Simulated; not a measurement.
# BeTeCdNi3N, a composed functional: a self-consistent calculation at fixed positions

Program: an electronic-structure code (development build), plane waves with its own PAW datasets. The cell is a stack of two films. It was generated, and needn't be a real material.

## Input

Lengths are in Å, energies in eV and positions fractional. Keys for the starting density, mixing and convergence are left out.

```yaml
crystal:
  lattice:
    - [3.748705, 0.051056, -0.003476]
    - [0.051056, 3.838405, 0.074079]
    - [-0.006168, 0.131476, 6.819672]
  atoms:
    - { symbol: Be, position: [0.599371, 0.317947, 0.30082] }
    - { symbol: Te, position: [0.147213, 0.309019, 0.093097] }
    - { symbol: Cd, position: [0.964318, 0.328647, 0.538] }
    - { symbol: Ni, position: [0.463891, 0.796756, 0.555449] }
    - { symbol: Ni, position: [0.004529, 0.735934, 0.868563] }
    - { symbol: Ni, position: [0.502045, 0.366164, 0.85194] }
    - { symbol: "N", position: [0.502522, 0.827305, 0.836434] }
kpoints:
  mp_grid: { grid: [5, 5, 3], shift: [0.5, 0.5, 0.5] }
magnetization:
  spin_polarized: false
scf:
  occupations: { method: fermi_dirac }
  lower_state_search: "off"
hamiltonian:
  pseudopotentials: { kind: paw }
  xc: { exchange: { slater: 0.1, b88: 0.9 }, correlation: pbe }
basis:
  ecutwfc: 420
```

## Result

- Free energy: -33214.2924 eV per cell, -4744.8989 eV per atom (its zero depends on the PAW datasets)
- Energy extrapolated to zero smearing: -33214.2235 eV per cell
- Valence electrons: 97
- k-points at the start of the run: 38
- Spin: not polarised

Electrons near each atom are the smooth valence density's integral over a sphere (radii in Å: Be 1.31, Te 1.40, Cd 1.40, Ni 1.38, N 1.02). The spheres may overlap, only waves up to 11 Å⁻¹ are summed, and the values aren't ionic charges.

| Atom | Electrons |
|---|---|
| Be 1 | 2.19 |
| Te 2 | 14.64 |
| Cd 3 | 18.98 |
| Ni 4 | 17.73 |
| Ni 5 | 18.43 |
| Ni 6 | 18.73 |
| N 7 | 5.00 |

Long-wave Fourier components of the smooth valence density, as its integral over the cell times exp(-iG·r), in electrons:

| h k l | d, Å | Re | Im |
|---|---|---|---|
| 0 0 1 | 6.816 | 1.56 | 30.7 |
| 0 1 0 | 3.835 | -17.0 | -3.29 |
| 1 0 0 | 3.748 | 2.45 | -8.44 |
| 0 0 2 | 3.408 | 20.5 | 6.32 |
| 0 1 1 | 3.399 | -18.3 | -8.46 |
| 0 1 -1 | 3.289 | 6.11 | 1.70 |
| 1 0 -1 | 3.288 | 7.64 | 1.14 |
| 1 0 1 | 3.280 | 0.44 | -15.3 |
| 1 1 0 | 2.717 | -5.62 | -7.18 |
| 1 -1 0 | 2.645 | -4.49 | 7.32 |
| 0 1 2 | 2.598 | -11.2 | -7.52 |
| 1 1 1 | 2.546 | -7.36 | 41.5 |
| 1 0 -2 | 2.525 | 13.2 | 1.66 |
| 1 0 2 | 2.518 | 0.45 | -6.36 |

This state isn't known to be the ground state.
